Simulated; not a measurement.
# Te, a composed functional: a self-consistent calculation at fixed positions

Program: an electronic-structure code (development build), plane waves with its own PAW datasets. The system is an isolated atom, molecule or cluster in a periodic box.

## Input

Lengths are in Å, energies in eV and positions fractional. Keys for the starting density, mixing and convergence are left out.

```yaml
crystal:
  lattice:
    - [11.979295, 0.0, 0.0]
    - [0.0, 10.964733, 0.0]
    - [0.0, 0.0, 11.214737]
  atoms:
    - { symbol: Te, position: [0.889752, 0.182745, 0.903544] }
kpoints:
  mp_grid: { grid: [1, 1, 1], shift: [0.0, 0.0, 0.0] }
magnetization:
  spin_polarized: false
scf:
  occupations: { method: fermi_dirac }
  lower_state_search: "off"
hamiltonian:
  pseudopotentials: { kind: paw }
  xc: { exchange: { b88: 0.12, rpbe: 0.88 }, correlation: pbe }
basis:
  ecutwfc: 420
```

## Result

- Free energy: -6987.8850 eV per cell, -6987.8850 eV per atom (its zero depends on the PAW datasets)
- Energy extrapolated to zero smearing: -6987.6941 eV per cell
- Valence electrons: 16
- k-points at the start of the run: 1
- Spin: not polarised

Electrons near each atom are the smooth valence density's integral over a sphere (radii in Å: Te 1.40). The spheres may overlap, only waves up to 11 Å⁻¹ are summed, and the values aren't ionic charges.

| Atom | Electrons |
|---|---|
| Te 1 | 13.81 |

Long-wave Fourier components of the smooth valence density, as its integral over the cell times exp(-iG·r), in electrons:

| h k l | d, Å | Re | Im |
|---|---|---|---|
| 1 0 0 | 11.979 | 11.8 | 9.79 |
| 0 0 1 | 11.215 | 12.5 | 8.68 |
| 0 1 0 | 10.965 | 6.24 | -13.9 |
| 1 0 1 | 8.187 | 3.93 | 14.1 |
| 1 0 -1 | 8.187 | 14.6 | 1.27 |
| 1 1 0 | 8.088 | 13.1 | -6.42 |
| 1 -1 0 | 8.088 | -3.89 | 14.1 |
| 0 1 1 | 7.840 | 12.4 | -7.49 |
| 0 1 -1 | 7.840 | -2.65 | -14.3 |
| 1 1 1 | 6.560 | 13.8 | 2.09 |
| 1 1 -1 | 6.560 | 6.80 | -12.2 |
| 1 -1 1 | 6.560 | -10.7 | 8.93 |
| 1 -1 -1 | 6.560 | 4.60 | 13.2 |
| 2 0 0 | 5.990 | 2.51 | 13.4 |

This state isn't known to be the ground state.
